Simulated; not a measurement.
# Zn2MgPbBa2, LDA with spin-orbit coupling: a self-consistent calculation at fixed positions

Program: an electronic-structure code (development build), plane waves with its own PAW datasets. The cell is a crystal's, with a point defect. It was generated, and needn't be a real material.

## Input

Lengths are in Å, energies in eV and positions fractional. Keys for the starting density, mixing and convergence are left out.

```yaml
crystal:
  lattice:
    - [4.642822, -0.034626, 0.007828]
    - [-2.351398, 4.014492, -0.021161]
    - [0.015852, -0.040328, 9.38613]
  atoms:
    - { symbol: Zn, position: [0.349862, 0.702493, 0.736506] }
    - { symbol: Zn, position: [0.66037, 0.286527, 0.262116] }
    - { symbol: Mg, position: [0.294035, 0.590316, 0.267562] }
    - { symbol: Pb, position: [0.590784, 0.325289, 0.764009] }
    - { symbol: Ba, position: [0.93902, 0.906459, 0.991276] }
    - { symbol: Ba, position: [0.038547, 0.013103, 0.524347] }
kpoints:
  mp_grid: { grid: [5, 5, 2], shift: [0.0, 0.5, 0.0] }
magnetization:
  noncollinear: true
  spin_orbit: true
scf:
  occupations: { method: fermi_dirac }
hamiltonian:
  pseudopotentials: { kind: paw_fr }
  xc: lda
basis:
  ecutwfc: 420
```

## Result

- Free energy: -31602.5784 eV per cell, -5267.0964 eV per atom (its zero depends on the PAW datasets)
- Energy extrapolated to zero smearing: -31602.5000 eV per cell
- Valence electrons: 68
- k-points at the start of the run: 26
- Spin: spinor wavefunctions, with every site's spin moment under 0.01 μB

Electrons near each atom are the smooth valence density's integral over a sphere (radii in Å: Zn 1.40, Mg 1.40, Pb 1.40, Ba 1.40). The spheres may overlap, only waves up to 11 Å⁻¹ are summed, and the values aren't ionic charges.

| Atom | Electrons |
|---|---|
| Zn 1 | 11.39 |
| Zn 2 | 11.18 |
| Mg 3 | 9.00 |
| Pb 4 | 12.40 |
| Ba 5 | 7.39 |
| Ba 6 | 7.40 |

Long-wave Fourier components of the smooth valence density, as its integral over the cell times exp(-iG·r), in electrons:

| h k l | d, Å | Re | Im |
|---|---|---|---|
| 0 0 1 | 9.386 | -1.68 | 5.32 |
| 0 0 2 | 4.693 | -27.0 | 2.36 |
| 1 -1 0 | 4.041 | -5.53 | -3.21 |
| 0 1 0 | 3.997 | -6.65 | -2.13 |
| 1 0 0 | 3.989 | -11.3 | -1.33 |
| 1 -1 1 | 3.721 | 3.71 | 1.20 |
| 1 -1 -1 | 3.702 | -1.38 | -5.19 |
| 0 1 -1 | 3.689 | 5.89 | -0.91 |
| 1 0 -1 | 3.673 | -2.97 | 9.26 |
| 1 0 1 | 3.669 | 3.46 | -0.96 |
| 0 1 1 | 3.666 | -5.85 | 4.28 |
| 0 0 3 | 3.129 | 4.77 | 1.72 |
| 1 -1 2 | 3.073 | 22.4 | -2.41 |
| 0 1 -2 | 3.056 | 17.3 | 7.35 |

This state isn't known to be the ground state.
